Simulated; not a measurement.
# SrSnHGa, r2SCAN with spin-orbit coupling: a self-consistent calculation at fixed positions

Program: an electronic-structure code (development build), plane waves with its own PAW datasets. The cell is strained, with displaced atoms. It was generated, and needn't be a real material.

## Input

Lengths are in Å, energies in eV and positions fractional. Keys for the starting density, mixing and convergence are left out.

```yaml
crystal:
  lattice:
    - [4.554132, 0.127243, -0.068726]
    - [-2.16687, 3.837297, 0.048887]
    - [-0.079584, 0.019421, 5.176271]
  atoms:
    - { symbol: Sr, position: [0.997655, 0.994092, 0.995507] }
    - { symbol: Sn, position: [0.334204, 0.668922, 0.452404] }
    - { symbol: H, position: [0.672052, 0.344892, 0.930675] }
    - { symbol: Ga, position: [0.677781, 0.341346, 0.600564] }
kpoints:
  mp_grid: { grid: [5, 5, 4], shift: [0.5, 0.0, 0.0] }
magnetization:
  noncollinear: true
  spin_orbit: true
scf:
  occupations: { method: gaussian, width: 0.2799 }
hamiltonian:
  pseudopotentials: { kind: paw_fr }
  xc: r2scan
basis:
  ecutwfc: 500
```

## Result

- Free energy: -13385.0928 eV per cell, -3346.2732 eV per atom (its zero depends on the PAW datasets)
- Energy extrapolated to zero smearing: -13385.0927 eV per cell
- Valence electrons: 38
- k-points at the start of the run: 51
- Spin: spinor wavefunctions, with every site's spin moment under 0.01 μB

Electrons near each atom are the smooth valence density's integral over a sphere (radii in Å: Sr 1.40, Sn 1.40, H 0.66, Ga 1.40). The spheres may overlap, only waves up to 11 Å⁻¹ are summed, and the values aren't ionic charges.

| Atom | Electrons |
|---|---|
| Sr 1 | 7.97 |
| Sn 2 | 12.35 |
| H 3 | 0.67 |
| Ga 4 | 12.12 |

Long-wave Fourier components of the smooth valence density, as its integral over the cell times exp(-iG·r), in electrons:

| h k l | d, Å | Re | Im |
|---|---|---|---|
| 0 0 1 | 5.174 | -12.0 | 3.87 |
| 1 0 0 | 4.027 | -4.03 | 1.41 |
| 0 1 0 | 3.896 | -5.02 | -0.38 |
| 1 -1 0 | 3.834 | -4.88 | -1.10 |
| 1 0 -1 | 3.214 | 19.7 | 2.10 |
| 1 0 1 | 3.144 | 4.47 | -0.23 |
| 1 -1 -1 | 3.126 | 5.32 | 0.31 |
| 0 1 1 | 3.126 | 19.5 | -2.90 |
| 0 1 -1 | 3.099 | 5.30 | 0.67 |
| 1 -1 1 | 3.037 | 19.1 | -2.68 |
| 0 0 2 | 2.587 | 12.5 | -3.31 |
| 1 1 0 | 2.312 | 17.6 | -0.94 |
| 2 -1 0 | 2.274 | 17.3 | -0.68 |
| 1 -2 0 | 2.203 | 16.7 | 0.25 |

This state isn't known to be the ground state.
